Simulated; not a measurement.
# BeMg, PBE0: a self-consistent calculation at fixed positions

Program: an electronic-structure code (development build), plane waves with its own PAW datasets. The cell is a known structure type with other elements put in, at an estimated volume. It was generated, and needn't be a real material.

## Input

Lengths are in Å, energies in eV and positions fractional. Keys for the starting density, mixing and convergence are left out.

```yaml
crystal:
  lattice:
    - [3.050899, 0.0, 0.0]
    - [0.0, 3.050899, 0.0]
    - [0.0, 0.0, 3.050899]
  atoms:
    - { symbol: Be, position: [0.5, 0.5, 0.5] }
    - { symbol: Mg, position: [0.0, 0.0, 0.0] }
kpoints:
  mp_grid: { grid: [4, 4, 4], shift: [0, 0, 0] }
magnetization:
  spin_polarized: false
scf:
  occupations: { method: fermi_dirac }
hamiltonian:
  pseudopotentials: { kind: paw }
  xc: pbe0
basis:
  ecutwfc: 420
```

## Result

The hybrid ran on the mesh above. Its free energy and density were then corrected to a 6×6×6 mesh, by adding the change that a PBE run showed between the two meshes.

- Free energy: -2016.2520 eV per cell, -1008.1260 eV per atom (its zero depends on the PAW datasets)
- Valence electrons: 12
- k-points at the start of the run: 10
- Spin: not polarised

Electrons near each atom are the smooth valence density's integral over a sphere (radii in Å: Be 1.31, Mg 1.40). The spheres may overlap, only waves up to 11 Å⁻¹ are summed, and the values aren't ionic charges.

| Atom | Electrons |
|---|---|
| Be 1 | 1.69 |
| Mg 2 | 9.13 |

Long-wave Fourier components of the smooth valence density, as its integral over the cell times exp(-iG·r), in electrons:

| h k l | d, Å | Re | Im |
|---|---|---|---|
| 0 0 1 | 3.051 | 6.58 | 0.00 |
| 0 1 0 | 3.051 | 6.58 | 0.00 |
| 1 0 0 | 3.051 | 6.58 | 0.00 |
| 0 1 1 | 2.157 | 6.05 | 0.00 |
| 0 1 -1 | 2.157 | 6.05 | 0.00 |
| 1 0 1 | 2.157 | 6.05 | 0.00 |
| 1 0 -1 | 2.157 | 6.05 | 0.00 |
| 1 1 0 | 2.157 | 6.05 | 0.00 |
| 1 -1 0 | 2.157 | 6.05 | 0.00 |
| 1 1 1 | 1.761 | 5.36 | 0.00 |
| 1 1 -1 | 1.761 | 5.36 | 0.00 |
| 1 -1 1 | 1.761 | 5.36 | 0.00 |
| 1 -1 -1 | 1.761 | 5.36 | 0.00 |
| 0 0 2 | 1.525 | 4.64 | 0.00 |

This state isn't known to be the ground state.
